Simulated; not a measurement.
# Zn, PBE: a self-consistent calculation at fixed positions

Program: an electronic-structure code (development build), plane waves with its own PAW datasets. The system is an isolated atom, molecule or cluster in a periodic box.

## Input

Lengths are in Å, energies in eV and positions fractional. Keys for the starting density, mixing and convergence are left out.

```yaml
crystal:
  lattice:
    - [5.746794, 0.0, 0.0]
    - [0.0, 7.069986, 0.0]
    - [0.0, 0.0, 5.36779]
  atoms:
    - { symbol: Zn, position: [0.664712, 0.739367, 0.621214] }
kpoints:
  mp_grid: { grid: [1, 1, 1], shift: [0.0, 0.0, 0.0] }
magnetization:
  spin_polarized: false
scf:
  occupations: { method: fermi_dirac }
  lower_state_search: "off"
hamiltonian:
  pseudopotentials: { kind: paw }
  xc: pbe
basis:
  ecutwfc: 420
```

## Result

- Free energy: -3318.3052 eV per cell, -3318.3052 eV per atom (its zero depends on the PAW datasets)
- Energy extrapolated to zero smearing: -3318.3052 eV per cell
- Valence electrons: 12
- k-points at the start of the run: 1
- Spin: not polarised

Electrons near each atom are the smooth valence density's integral over a sphere (radii in Å: Zn 1.40). The spheres may overlap, only waves up to 11 Å⁻¹ are summed, and the values aren't ionic charges.

| Atom | Electrons |
|---|---|
| Zn 1 | 10.78 |

Long-wave Fourier components of the smooth valence density, as its integral over the cell times exp(-iG·r), in electrons:

| h k l | d, Å | Re | Im |
|---|---|---|---|
| 0 1 0 | 7.070 | -0.74 | 11.0 |
| 1 0 0 | 5.747 | -5.42 | 9.12 |
| 0 0 1 | 5.368 | -7.55 | 7.20 |
| 1 1 0 | 4.459 | -8.19 | -5.64 |
| 1 -1 0 | 4.459 | 8.87 | 4.49 |
| 0 1 1 | 4.275 | -6.27 | -7.52 |
| 0 1 -1 | 4.275 | 7.22 | -6.62 |
| 1 0 1 | 3.923 | -2.12 | -9.25 |
| 1 0 -1 | 3.923 | 9.14 | -2.56 |
| 0 2 0 | 3.535 | -9.07 | -1.22 |
| 1 1 1 | 3.430 | 8.88 | -1.42 |
| 1 1 -1 | 3.430 | 1.84 | 8.80 |
| 1 -1 1 | 3.430 | -8.61 | 2.59 |
| 1 -1 -1 | 3.430 | -3.00 | -8.48 |

This state isn't known to be the ground state.
